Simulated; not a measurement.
# Ge3Pt3NaWO3, r2SCAN +U: a self-consistent calculation at fixed positions

Program: an electronic-structure code (development build), plane waves with its own PAW datasets. The cell is a stack of two films. It was generated, and needn't be a real material.

## Input

Lengths are in Å, energies in eV and positions fractional. Keys for the starting density, mixing and convergence are left out.

```yaml
crystal:
  lattice:
    - [5.298993, 0.014896, 0.008398]
    - [-0.011398, -4.036999, -0.01252]
    - [0.012189, 0.02375, 7.579429]
  atoms:
    - { symbol: Ge, position: [0.358722, 0.656871, 0.384588] }
    - { symbol: Ge, position: [0.130079, 0.637641, 0.103906] }
    - { symbol: Ge, position: [0.863894, 0.622876, 0.398947] }
    - { symbol: Pt, position: [0.621091, 0.646455, 0.097118] }
    - { symbol: Pt, position: [0.11481, 0.073765, 0.301174] }
    - { symbol: Pt, position: [0.616724, 0.128275, 0.468413] }
    - { symbol: Na, position: [0.209014, 0.534945, 0.829833] }
    - { symbol: W, position: [0.7566, 0.061628, 0.841123] }
    - { symbol: O, position: [0.98668, 0.053099, 0.678454] }
    - { symbol: O, position: [0.721743, 0.550489, 0.848492] }
    - { symbol: O, position: [0.484121, 0.12398, 0.655921] }
kpoints:
  mp_grid: { grid: [4, 5, 3], shift: [0.5, 0.0, 0.5] }
magnetization:
  spin_polarized: true
scf:
  occupations: { method: cold, width: 0.0331 }
hamiltonian:
  pseudopotentials: { kind: paw }
  xc: r2scan
  hubbard:
    projectors: all-electron-ortho-atomic
    sites: [{ species: W, l: d, u: 4.38, j: 0.7 }]
basis:
  ecutwfc: 500
```

## Result

- Free energy: -64097.6070 eV per cell, -5827.0552 eV per atom (its zero depends on the PAW datasets)
- Energy extrapolated to zero smearing: -64097.6073 eV per cell
- Valence electrons: 137
- k-points at the start of the run: 30
- Spin: collinear
- Total spin moment of the cell: about 1.9 μB

Electrons near each atom are the smooth valence density's integral over a sphere (radii in Å: Ge 1.40, Pt 1.40, Na 1.40, W 1.40, O 0.95). The spheres may overlap, only waves up to 11 Å⁻¹ are summed, and the values aren't ionic charges. The spin moments are the program's own, from other spheres that don't overlap.

| Atom | Electrons | Spin moment, μB |
|---|---|---|
| Ge 1 | 13.68 | 0.02 |
| Ge 2 | 13.46 | 0.01 |
| Ge 3 | 13.48 | 0.01 |
| Pt 4 | 17.30 | 0.02 |
| Pt 5 | 17.46 | 0.03 |
| Pt 6 | 18.32 | 0.03 |
| Na 7 | 8.63 | 0.00 |
| W 8 | 13.18 | 0.54 |
| O 9 | 5.83 | 0.04 |
| O 10 | 5.86 | 0.06 |
| O 11 | 6.17 | 0.00 |

Eigenvalues of the Hubbard occupation matrices (spin up; spin down):

- W 8 5d: 0.30 0.34 0.39 0.89 0.95; 0.14 0.20 0.30 0.31 0.36

Long-wave Fourier components of the smooth valence density, as its integral over the cell times exp(-iG·r), in electrons:

| h k l | d, Å | Re | Im |
|---|---|---|---|
| 0 0 1 | 7.579 | -9.31 | -20.3 |
| 1 0 0 | 5.299 | -0.62 | 9.95 |
| 1 0 1 | 4.349 | -7.95 | -5.14 |
| 1 0 -1 | 4.336 | 18.6 | 4.44 |
| 0 1 0 | 4.037 | -2.95 | 15.0 |
| 0 0 2 | 3.790 | -1.03 | 21.5 |
| 0 1 -1 | 3.572 | -37.0 | 6.75 |
| 0 1 1 | 3.554 | -0.67 | 23.3 |
| 1 -1 0 | 3.220 | -3.51 | 4.78 |
| 1 1 0 | 3.203 | 7.09 | 8.39 |
| 1 0 2 | 3.087 | -19.3 | 18.1 |
| 1 0 -2 | 3.078 | -12.6 | 9.10 |
| 1 -1 1 | 2.971 | -0.10 | 0.85 |
| 1 -1 -1 | 2.956 | 16.1 | 17.0 |

This state isn't known to be the ground state.
